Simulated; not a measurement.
# YNb6Sn6, r2SCAN: a self-consistent calculation at fixed positions

Program: an electronic-structure code (development build), plane waves with its own PAW datasets. The cell is strained, with displaced atoms. It was generated, and needn't be a real material.

## Input

Lengths are in Å, energies in eV and positions fractional. Keys for the starting density, mixing and convergence are left out.

```yaml
crystal:
  lattice:
    - [2.835718, 5.060944, 0.02886]
    - [-2.869516, 5.080458, -0.006527]
    - [0.058471, 0.021305, 9.61279]
  atoms:
    - { symbol: "Y", position: [0.011585, 0.026947, 0.500414] }
    - { symbol: Nb, position: [0.460064, 0.510334, 0.282266] }
    - { symbol: Nb, position: [0.495635, 0.945916, 0.217616] }
    - { symbol: Nb, position: [0.06287, 0.455206, 0.241489] }
    - { symbol: Nb, position: [0.009354, 0.494816, 0.747423] }
    - { symbol: Nb, position: [0.540703, 0.01813, 0.73776] }
    - { symbol: Nb, position: [0.541753, 0.501632, 0.764182] }
    - { symbol: Sn, position: [0.048803, 0.969914, 0.13745] }
    - { symbol: Sn, position: [0.010517, 0.022033, 0.851562] }
    - { symbol: Sn, position: [0.691713, 0.720028, 0.981841] }
    - { symbol: Sn, position: [0.321916, 0.351554, 0.982721] }
    - { symbol: Sn, position: [0.620454, 0.661855, 0.497873] }
    - { symbol: Sn, position: [0.303193, 0.379112, 0.496543] }
kpoints:
  mp_grid: { grid: [4, 4, 2], shift: [0.5, 0.5, 0.5] }
magnetization:
  spin_polarized: false
scf:
  occupations: { method: fermi_dirac, width: 0.0925 }
  lower_state_search: "off"
hamiltonian:
  pseudopotentials: { kind: paw }
  xc: r2scan
basis:
  ecutwfc: 500
```

## Result

- Free energy: -67472.8459 eV per cell, -5190.2189 eV per atom (its zero depends on the PAW datasets)
- Energy extrapolated to zero smearing: -67472.7430 eV per cell
- Valence electrons: 173
- k-points at the start of the run: 16
- Spin: not polarised

Electrons near each atom are the smooth valence density's integral over a sphere (radii in Å: Y 1.40, Nb 1.40, Sn 1.40). The spheres may overlap, only waves up to 11 Å⁻¹ are summed, and the values aren't ionic charges.

| Atom | Electrons |
|---|---|
| Y 1 | 8.79 |
| Nb 2 | 11.63 |
| Nb 3 | 11.50 |
| Nb 4 | 11.49 |
| Nb 5 | 11.48 |
| Nb 6 | 11.39 |
| Nb 7 | 11.44 |
| Sn 8 | 12.44 |
| Sn 9 | 12.40 |
| Sn 10 | 12.58 |
| Sn 11 | 12.48 |
| Sn 12 | 12.54 |
| Sn 13 | 12.61 |

Long-wave Fourier components of the smooth valence density, as its integral over the cell times exp(-iG·r), in electrons:

| h k l | d, Å | Re | Im |
|---|---|---|---|
| 0 0 1 | 9.612 | 6.76 | 3.50 |
| 1 1 0 | 5.071 | -11.0 | -1.75 |
| 0 1 0 | 4.987 | -13.1 | 2.87 |
| 1 0 0 | 4.958 | -10.8 | -9.35 |
| 0 0 2 | 4.806 | -11.0 | 4.13 |
| 1 1 1 | 4.493 | -5.27 | 1.40 |
| 1 1 -1 | 4.477 | -2.88 | 4.11 |
| 0 1 -1 | 4.442 | 7.79 | 2.39 |
| 1 0 1 | 4.429 | -4.26 | 2.27 |
| 0 1 1 | 4.411 | 17.4 | 2.25 |
| 1 0 -1 | 4.383 | 21.0 | 0.57 |
| 1 1 2 | 3.496 | -1.27 | 7.62 |
| 1 1 -2 | 3.480 | 0.47 | -5.05 |
| 0 1 -2 | 3.475 | -3.69 | 12.4 |

This state isn't known to be the ground state.
